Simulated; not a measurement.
# K2PtS2, PBE: a self-consistent calculation at fixed positions

Program: an electronic-structure code (development build), plane waves with its own PAW datasets. The cell matches entry 1534323 of the Crystallography Open Database, at 1.005 times its volume per atom.

## Input

Lengths are in Å, energies in eV and positions fractional. Keys for the starting density, mixing and convergence are left out.

```yaml
crystal:
  lattice:
    - [0.0, 0.0, 3.595722]
    - [4.692467, -3.545642, 1.797861]
    - [4.692467, 3.545642, -1.797861]
  atoms:
    - { symbol: K, position: [0.5, 0.692, 0.692] }
    - { symbol: K, position: [0.5, 0.308, 0.308] }
    - { symbol: Pt, position: [0.0, 0.0, 0.0] }
    - { symbol: S, position: [0.716, 0.784, 0.216] }
    - { symbol: S, position: [0.284, 0.216, 0.784] }
kpoints:
  mp_grid: { grid: [6, 3, 3], shift: [0.5, 0.0, 0.0] }
magnetization:
  spin_polarized: false
scf:
  occupations: { method: fermi_dirac }
  lower_state_search: "off"
hamiltonian:
  pseudopotentials: { kind: paw }
  xc: pbe
basis:
  ecutwfc: 420
```

## Result

- Free energy: -17407.4396 eV per cell, -3481.4879 eV per atom (its zero depends on the PAW datasets)
- Energy extrapolated to zero smearing: -17407.4393 eV per cell
- Valence electrons: 48
- k-points at the start of the run: 18
- Spin: not polarised

Electrons near each atom are the smooth valence density's integral over a sphere (radii in Å: K 1.40, Pt 1.40, S 1.32). The spheres may overlap, only waves up to 11 Å⁻¹ are summed, and the values aren't ionic charges.

| Atom | Electrons |
|---|---|
| K 1 | 7.86 |
| K 2 | 7.86 |
| Pt 3 | 17.18 |
| S 4 | 5.47 |
| S 5 | 5.47 |

Long-wave Fourier components of the smooth valence density, as its integral over the cell times exp(-iG·r), in electrons:

| h k l | d, Å | Re | Im |
|---|---|---|---|
| 0 0 1 | 5.658 | 12.3 | 0.00 |
| 0 1 0 | 5.658 | 12.3 | 0.00 |
| 0 1 1 | 4.692 | 13.0 | 0.00 |
| 0 1 -1 | 3.546 | 17.7 | 0.00 |
| 1 0 -1 | 3.358 | 9.50 | 0.00 |
| 1 1 0 | 3.358 | 9.50 | 0.00 |
| 1 0 0 | 3.207 | -0.31 | 0.00 |
| 1 1 -1 | 3.207 | -0.31 | 0.00 |
| 0 1 2 | 2.862 | 19.7 | 0.00 |
| 0 2 1 | 2.862 | 19.7 | 0.00 |
| 0 0 2 | 2.829 | -1.18 | 0.00 |
| 0 2 0 | 2.829 | -1.18 | 0.00 |
| 1 0 -2 | 2.648 | 15.4 | 0.00 |
| 1 1 1 | 2.648 | 15.4 | 0.00 |

This state isn't known to be the ground state.
